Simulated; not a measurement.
# Au2Cl10, PBE: a self-consistent calculation at fixed positions

Program: an electronic-structure code (development build), plane waves with its own PAW datasets. The cell is a known structure type with other elements put in, then strained and with its atoms displaced. It was generated, and needn't be a real material.

## Input

Lengths are in Å, energies in eV and positions fractional. Keys for the starting density, mixing and convergence are left out.

```yaml
crystal:
  lattice:
    - [7.173211, 0.012731, -0.00865]
    - [-3.57558, 6.208762, 0.001251]
    - [-0.009263, -0.003801, 7.680234]
  atoms:
    - { symbol: Au, position: [0.670835, 0.338978, 0.753588] }
    - { symbol: Au, position: [0.347954, 0.668503, 0.242127] }
    - { symbol: Cl, position: [0.825449, 0.664289, 0.74397] }
    - { symbol: Cl, position: [0.159649, 0.852463, 0.236723] }
    - { symbol: Cl, position: [0.309221, 0.164828, 0.76461] }
    - { symbol: Cl, position: [0.163647, 0.310736, 0.256834] }
    - { symbol: Cl, position: [0.8461, 0.147576, 0.764551] }
    - { symbol: Cl, position: [0.705757, 0.861478, 0.247743] }
    - { symbol: Cl, position: [0.6451, 0.309309, 0.425698] }
    - { symbol: Cl, position: [0.335082, 0.671687, 0.94721] }
    - { symbol: Cl, position: [0.670257, 0.330621, 0.03864] }
    - { symbol: Cl, position: [0.351705, 0.665607, 0.54556] }
kpoints:
  mp_grid: { grid: [3, 3, 3], shift: [0.5, 0.0, 0.5] }
magnetization:
  spin_polarized: false
scf:
  occupations: { method: gaussian, width: 0.037 }
  lower_state_search: "off"
hamiltonian:
  pseudopotentials: { kind: paw }
  xc: pbe
total_charge: -1
basis:
  ecutwfc: 420
```

## Result

- Free energy: -37088.5504 eV per cell, -3090.7125 eV per atom (its zero depends on the PAW datasets)
- Energy extrapolated to zero smearing: -37088.5415 eV per cell
- Valence electrons: 109
- k-points at the start of the run: 14
- Spin: not polarised

Electrons near each atom are the smooth valence density's integral over a sphere (radii in Å: Au 1.40, Cl 1.28). The spheres may overlap, only waves up to 11 Å⁻¹ are summed, and the values aren't ionic charges.

| Atom | Electrons |
|---|---|
| Au 1 | 18.45 |
| Au 2 | 18.22 |
| Cl 3 | 6.49 |
| Cl 4 | 6.16 |
| Cl 5 | 6.21 |
| Cl 6 | 6.22 |
| Cl 7 | 6.19 |
| Cl 8 | 6.22 |
| Cl 9 | 6.10 |
| Cl 10 | 6.22 |
| Cl 11 | 6.26 |
| Cl 12 | 6.18 |

Long-wave Fourier components of the smooth valence density, as its integral over the cell times exp(-iG·r), in electrons:

| h k l | d, Å | Re | Im |
|---|---|---|---|
| 0 0 1 | 7.680 | 2.85 | -0.58 |
| 1 0 0 | 6.222 | -22.0 | 1.27 |
| 0 1 0 | 6.215 | -19.0 | -0.96 |
| 1 -1 0 | 6.203 | -17.2 | 1.03 |
| 1 0 -1 | 4.841 | 28.7 | -1.33 |
| 0 1 -1 | 4.834 | -27.8 | 2.16 |
| 1 -1 -1 | 4.830 | -30.0 | -0.11 |
| 0 1 1 | 4.829 | 27.7 | -2.18 |
| 1 0 1 | 4.829 | -27.7 | 1.04 |
| 1 -1 1 | 4.822 | 26.8 | -1.01 |
| 0 0 2 | 3.840 | -39.6 | 2.02 |
| 1 1 0 | 3.593 | 34.7 | -1.72 |
| 2 -1 0 | 3.587 | 34.7 | -2.88 |
| 1 -2 0 | 3.582 | 34.8 | 0.65 |

This state isn't known to be the ground state.
